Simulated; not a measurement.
# Sn2Lu2Au2, r2SCAN: a self-consistent calculation at fixed positions

Program: an electronic-structure code (development build), plane waves with its own PAW datasets. The cell is strained, with displaced atoms. It was generated, and needn't be a real material.

## Input

Lengths are in Å, energies in eV and positions fractional. Keys for the starting density, mixing and convergence are left out.

```yaml
crystal:
  lattice:
    - [-3.327217, 0.142843, 3.095645]
    - [3.308299, 0.110583, 3.076727]
    - [-0.03226, 6.557351, 0.253426]
  atoms:
    - { symbol: Sn, position: [0.04367, 0.037119, 0.990917] }
    - { symbol: Sn, position: [0.465056, 0.526752, 0.513585] }
    - { symbol: Lu, position: [0.990808, 0.012863, 0.483456] }
    - { symbol: Lu, position: [0.507107, 0.49689, 0.995365] }
    - { symbol: Au, position: [0.957644, 0.488538, 0.246336] }
    - { symbol: Au, position: [0.524897, 0.000243, 0.750252] }
kpoints:
  mp_grid: { grid: [4, 4, 3], shift: [0.5, 0.0, 0.0] }
magnetization:
  spin_polarized: false
scf:
  occupations: { method: fermi_dirac }
  lower_state_search: "off"
hamiltonian:
  pseudopotentials: { kind: paw }
  xc: r2scan
basis:
  ecutwfc: 500
```

## Result

- Free energy: -67895.8627 eV per cell, -11315.9771 eV per atom (its zero depends on the PAW datasets)
- Energy extrapolated to zero smearing: -67895.8536 eV per cell
- Valence electrons: 116
- k-points at the start of the run: 24
- Spin: not polarised

Electrons near each atom are the smooth valence density's integral over a sphere (radii in Å: Sn 1.40, Lu 1.40, Au 1.40). The spheres may overlap, only waves up to 11 Å⁻¹ are summed, and the values aren't ionic charges.

| Atom | Electrons |
|---|---|
| Sn 1 | 12.46 |
| Sn 2 | 12.43 |
| Lu 3 | 23.02 |
| Lu 4 | 23.01 |
| Au 5 | 18.19 |
| Au 6 | 18.23 |

Long-wave Fourier components of the smooth valence density, as the integral over the cell of the density times exp(-iG·r), in electrons:

| h k l | d, Å | Re | Im |
|---|---|---|---|
| 0 0 1 | 6.541 | 0.56 | 0.05 |
| 1 0 0 | 4.526 | -0.50 | 3.28 |
| 0 1 0 | 4.502 | -0.18 | -3.88 |
| 1 0 1 | 3.840 | -17.5 | -31.0 |
| 0 1 1 | 3.801 | -20.8 | 22.3 |
| 0 1 -1 | 3.622 | -18.4 | -26.9 |
| 1 0 -1 | 3.614 | -21.0 | 28.5 |
| 1 -1 0 | 3.318 | 28.1 | 3.90 |
| 0 0 2 | 3.271 | 27.8 | 3.76 |
| 1 1 0 | 3.079 | 27.3 | -6.54 |
| 1 -1 1 | 2.970 | -3.45 | -7.14 |
| 1 -1 -1 | 2.948 | 4.54 | -6.64 |
| 1 1 1 | 2.875 | -6.54 | -5.05 |
| 1 0 2 | 2.736 | -0.25 | -2.59 |

This state isn't known to be the ground state.
